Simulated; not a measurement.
# B, a composed functional: a self-consistent calculation at fixed positions

Program: an electronic-structure code (development build), plane waves with its own PAW datasets. The system is an isolated atom, molecule or cluster in a periodic box.

## Input

Lengths are in Å, energies in eV and positions fractional. Keys for the starting density, mixing and convergence are left out.

```yaml
crystal:
  lattice:
    - [9.08854, 0.0, 0.0]
    - [0.0, 9.08854, 0.0]
    - [0.0, 0.0, 9.08854]
  atoms:
    - { symbol: B, position: [0.5, 0.5, 0.5], spin: 1.0 }
kpoints:
  mp_grid: { grid: [1, 1, 1], shift: [0.0, 0.0, 0.0] }
magnetization:
  spin_polarized: true
scf:
  occupations: { method: gaussian, width: 0.0244 }
hamiltonian:
  pseudopotentials: { kind: paw }
  xc: { exchange: slater, correlation: lda }
basis:
  ecutwfc: 420
```

## Result

- Free energy: -142.6203 eV per cell, -142.6203 eV per atom (its zero depends on the PAW datasets)
- Energy extrapolated to zero smearing: -142.6203 eV per cell
- Valence electrons: 3
- k-points at the start of the run: 1 (the crystal's symmetry wasn't imposed)
- Spin: collinear
- Total spin moment of the cell: about 1.0 μB

Electrons near each atom are the smooth valence density's integral over a sphere (radii in Å: B 1.15). The spheres may overlap, only waves up to 11 Å⁻¹ are summed, and the values aren't ionic charges. The spin moments are the program's own, from other spheres that don't overlap.

| Atom | Electrons | Spin moment, μB |
|---|---|---|
| B 1 | 1.87 | 1.00 |

Long-wave Fourier components of the smooth valence density, as its integral over the cell times exp(-iG·r), in electrons:

| h k l | d, Å | Re | Im |
|---|---|---|---|
| 0 0 1 | 9.088 | -2.67 | 0.00 |
| 0 1 0 | 9.088 | -2.67 | 0.00 |
| 1 0 0 | 9.088 | -2.68 | 0.00 |
| 0 1 1 | 6.427 | 2.30 | 0.00 |
| 0 1 -1 | 6.427 | 2.47 | 0.00 |
| 1 0 1 | 6.427 | 2.47 | 0.00 |
| 1 0 -1 | 6.427 | 2.31 | 0.00 |
| 1 1 0 | 6.427 | 2.47 | 0.00 |
| 1 -1 0 | 6.427 | 2.31 | 0.00 |
| 1 1 1 | 5.247 | -2.21 | 0.00 |
| 1 1 -1 | 5.247 | -2.22 | 0.00 |
| 1 -1 1 | 5.247 | -2.22 | 0.00 |
| 1 -1 -1 | 5.247 | -1.92 | 0.00 |
| 0 0 2 | 4.544 | 1.93 | 0.00 |

This state isn't known to be the ground state.
